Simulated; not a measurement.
# H8Ru2Mg4, a composed functional: a self-consistent calculation at fixed positions

Program: an electronic-structure code (development build), plane waves with its own PAW datasets. The cell is disordered. It was generated, and needn't be a real material.

## Input

Lengths are in Å, energies in eV and positions fractional. Keys for the starting density, mixing and convergence are left out.

```yaml
crystal:
  lattice:
    - [4.650931, 0.050516, 0.513274]
    - [0.246537, 5.8095, -0.305595]
    - [0.860727, -0.627583, 5.889834]
  atoms:
    - { symbol: H, position: [0.578819, 0.280617, 0.217237] }
    - { symbol: H, position: [0.925811, 0.729516, 0.040782] }
    - { symbol: H, position: [0.569434, 0.554135, 0.719738] }
    - { symbol: H, position: [0.922058, 0.940037, 0.986676] }
    - { symbol: Ru, position: [0.825775, 0.225227, 0.833461] }
    - { symbol: Ru, position: [0.997921, 0.025326, 0.324972] }
    - { symbol: H, position: [0.439086, 0.912163, 0.464932] }
    - { symbol: H, position: [0.227888, 0.59127, 0.573994] }
    - { symbol: H, position: [0.216825, 0.783601, 0.487807] }
    - { symbol: H, position: [0.827979, 0.726053, 0.721818] }
    - { symbol: Mg, position: [0.692447, 0.607185, 0.352142] }
    - { symbol: Mg, position: [0.241105, 0.397315, 0.082312] }
    - { symbol: Mg, position: [0.382687, 0.895349, 0.856651] }
    - { symbol: Mg, position: [0.404924, 0.258825, 0.568191] }
kpoints:
  mp_grid: { grid: [4, 3, 3], shift: [0.0, 0.0, 0.0] }
magnetization:
  spin_polarized: false
scf:
  occupations: { method: cold, width: 0.0116 }
  lower_state_search: "off"
hamiltonian:
  pseudopotentials: { kind: paw }
  xc: { exchange: slater, correlation: lda }
basis:
  ecutwfc: 420
```

## Result

- Free energy: -19240.0339 eV per cell, -1374.2881 eV per atom (its zero depends on the PAW datasets)
- Energy extrapolated to zero smearing: -19240.0338 eV per cell
- Valence electrons: 80
- k-points at the start of the run: 19
- Spin: not polarised

Electrons near each atom are the smooth valence density's integral over a sphere (radii in Å: H 0.66, Ru 1.40, Mg 1.40). The spheres may overlap, only waves up to 11 Å⁻¹ are summed, and the values aren't ionic charges.

| Atom | Electrons |
|---|---|
| H 1 | 0.57 |
| H 2 | 0.53 |
| H 3 | 0.56 |
| H 4 | 0.57 |
| Ru 5 | 14.84 |
| Ru 6 | 14.80 |
| H 7 | 0.59 |
| H 8 | 0.59 |
| H 9 | 0.54 |
| H 10 | 0.50 |
| Mg 11 | 8.98 |
| Mg 12 | 8.99 |
| Mg 13 | 8.93 |
| Mg 14 | 9.16 |

Long-wave Fourier components of the smooth valence density, as its integral over the cell times exp(-iG·r), in electrons:

| h k l | d, Å | Re | Im |
|---|---|---|---|
| 0 1 0 | 5.734 | 8.21 | -15.9 |
| 0 0 1 | 5.714 | -0.48 | -0.27 |
| 1 0 0 | 4.513 | 2.98 | 1.03 |
| 0 1 -1 | 4.436 | -9.96 | -5.76 |
| 1 0 1 | 4.098 | 2.03 | -14.0 |
| 0 1 1 | 3.746 | 6.42 | 0.24 |
| 1 1 0 | 3.709 | 10.2 | -6.04 |
| 1 -1 0 | 3.403 | 9.84 | 2.63 |
| 1 -1 1 | 3.399 | -17.3 | -12.5 |
| 1 1 1 | 3.273 | 1.86 | -0.36 |
| 1 0 -1 | 3.164 | 3.86 | 6.26 |
| 1 1 -1 | 2.972 | -2.16 | -1.63 |
| 0 2 0 | 2.867 | -2.54 | 1.85 |
| 0 0 2 | 2.857 | -4.51 | 16.5 |

This state isn't known to be the ground state.
